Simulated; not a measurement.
# AgMn3N, PBEsol: a self-consistent calculation at fixed positions

Program: an electronic-structure code (development build), plane waves with its own PAW datasets. The cell is disordered. It was generated, and needn't be a real material.

## Input

Lengths are in Å, energies in eV and positions fractional. Keys for the starting density, mixing and convergence are left out.

```yaml
crystal:
  lattice:
    - [4.401798, -1.142291, -0.020582]
    - [-0.893208, 5.01059, -0.162347]
    - [-0.737118, 0.922161, 3.678519]
  atoms:
    - { symbol: Ag, position: [0.289604, 0.411865, 0.461202] }
    - { symbol: Mn, position: [0.578157, 0.774891, 0.922064], spin: 4.5 }
    - { symbol: Mn, position: [0.576286, 0.227436, 0.108971], spin: -4.5 }
    - { symbol: Mn, position: [0.965246, 0.679164, 0.617913], spin: -4.5 }
    - { symbol: "N", position: [0.053287, 0.044581, 0.165815] }
kpoints:
  mp_grid: { grid: [5, 4, 5], shift: [0.5, 0.5, 0.0] }
magnetization:
  spin_polarized: true
scf:
  occupations: { method: fermi_dirac }
hamiltonian:
  pseudopotentials: { kind: paw }
  xc: pbesol
basis:
  ecutwfc: 420
```

## Result

- Free energy: -19502.8104 eV per cell, -3900.5621 eV per atom (its zero depends on the PAW datasets)
- Energy extrapolated to zero smearing: -19502.7455 eV per cell
- Valence electrons: 69
- k-points at the start of the run: 50
- Spin: collinear
- Total spin moment of the cell: about -3.8 μB

Electrons near each atom are the smooth valence density's integral over a sphere (radii in Å: Ag 1.40, Mn 1.40, N 1.02). The spheres may overlap, only waves up to 11 Å⁻¹ are summed, and the values aren't ionic charges. The spin moments are the program's own, from other spheres that don't overlap.

| Atom | Electrons | Spin moment, μB |
|---|---|---|
| Ag 1 | 18.31 | -0.03 |
| Mn 2 | 14.37 | 3.14 |
| Mn 3 | 14.14 | -3.38 |
| Mn 4 | 14.16 | -3.32 |
| N 5 | 4.60 | 0.09 |

Long-wave Fourier components of the smooth valence density, as its integral over the cell times exp(-iG·r), in electrons:

| h k l | d, Å | Re | Im |
|---|---|---|---|
| 0 1 0 | 4.575 | -11.0 | 1.89 |
| 1 0 0 | 4.074 | -9.44 | -2.07 |
| 1 -1 0 | 3.856 | 8.88 | 0.02 |
| 0 0 1 | 3.698 | -1.33 | -0.82 |
| 1 -1 -1 | 3.165 | -6.06 | 2.23 |
| 0 1 1 | 3.118 | -2.00 | -3.31 |
| 1 0 -1 | 3.003 | -13.3 | 11.3 |
| 0 1 -1 | 2.683 | 34.8 | 3.10 |
| 1 1 0 | 2.592 | -9.15 | 17.7 |
| 1 0 1 | 2.533 | -20.2 | 21.2 |
| 1 -2 0 | 2.427 | 0.61 | -3.82 |
| 1 -1 1 | 2.351 | -6.79 | 0.40 |
| 1 -2 -1 | 2.329 | 34.6 | -3.21 |
| 0 2 0 | 2.287 | -15.0 | 1.04 |

This state isn't known to be the ground state.
